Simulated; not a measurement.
# GeBaP2H8, a composed functional: a self-consistent calculation at fixed positions

Program: an electronic-structure code (development build), plane waves with its own PAW datasets. The cell is a known structure type with other elements put in, at an estimated volume. It was generated, and needn't be a real material.

## Input

Lengths are in Å, energies in eV and positions fractional. Keys for the starting density, mixing and convergence are left out.

```yaml
crystal:
  lattice:
    - [3.849346, 2.452351, 0.0]
    - [3.849346, -2.452351, 0.0]
    - [0.643756, 0.0, -7.42685]
  atoms:
    - { symbol: Ge, position: [0.0, 0.0, 0.0] }
    - { symbol: Ba, position: [0.0, 0.0, 0.5] }
    - { symbol: P, position: [0.36962, 0.36962, 0.80495] }
    - { symbol: P, position: [0.63038, 0.63038, 0.19505] }
    - { symbol: H, position: [0.2314, 0.2314, 0.9527] }
    - { symbol: H, position: [0.7686, 0.7686, 0.0473] }
    - { symbol: H, position: [0.3175, 0.3175, 0.6172] }
    - { symbol: H, position: [0.6825, 0.6825, 0.3828] }
    - { symbol: H, position: [0.7288, 0.2294, 0.826] }
    - { symbol: H, position: [0.7706, 0.2712, 0.174] }
    - { symbol: H, position: [0.2712, 0.7706, 0.174] }
    - { symbol: H, position: [0.2294, 0.7288, 0.826] }
kpoints:
  mp_grid: { grid: [4, 4, 3], shift: [0.0, 0.0, 0.0] }
magnetization:
  spin_polarized: false
scf:
  occupations: { method: fermi_dirac }
  lower_state_search: "off"
hamiltonian:
  pseudopotentials: { kind: paw }
  xc: { exchange: { b88: 0.81, rpbe: 0.19 }, correlation: pbe }
basis:
  ecutwfc: 420
```

## Result

- Free energy: -11913.6585 eV per cell, -992.8049 eV per atom (its zero depends on the PAW datasets)
- Energy extrapolated to zero smearing: -11913.5916 eV per cell
- Valence electrons: 42
- k-points at the start of the run: 17
- Spin: not polarised

Electrons near each atom are the smooth valence density's integral over a sphere (radii in Å: Ge 1.40, Ba 1.40, P 1.39, H 0.66). The spheres may overlap, only waves up to 11 Å⁻¹ are summed, and the values aren't ionic charges.

| Atom | Electrons |
|---|---|
| Ge 1 | 13.33 |
| Ba 2 | 7.42 |
| P 3 | 5.20 |
| P 4 | 5.20 |
| H 5 | 0.75 |
| H 6 | 0.75 |
| H 7 | 0.71 |
| H 8 | 0.71 |
| H 9 | 0.73 |
| H 10 | 0.73 |
| H 11 | 0.73 |
| H 12 | 0.73 |

Long-wave Fourier components of the smooth valence density, as its integral over the cell times exp(-iG·r), in electrons:

| h k l | d, Å | Re | Im |
|---|---|---|---|
| 0 0 1 | 7.427 | 9.84 | 0.00 |
| 0 1 0 | 4.132 | 12.3 | 0.00 |
| 1 0 0 | 4.132 | 12.3 | 0.00 |
| 1 1 0 | 3.835 | 16.0 | 0.00 |
| 0 0 2 | 3.713 | 11.2 | 0.00 |
| 0 1 1 | 3.684 | 10.4 | 0.00 |
| 1 0 1 | 3.684 | 10.4 | 0.00 |
| 0 1 -1 | 3.542 | 1.23 | 0.00 |
| 1 0 -1 | 3.542 | 1.23 | 0.00 |
| 1 1 1 | 3.534 | 0.97 | 0.00 |
| 1 1 -1 | 3.293 | 11.9 | 0.00 |
| 0 1 2 | 2.828 | 15.1 | 0.00 |
| 1 0 2 | 2.828 | 15.1 | 0.00 |
| 1 1 2 | 2.791 | 8.53 | 0.00 |

This state isn't known to be the ground state.
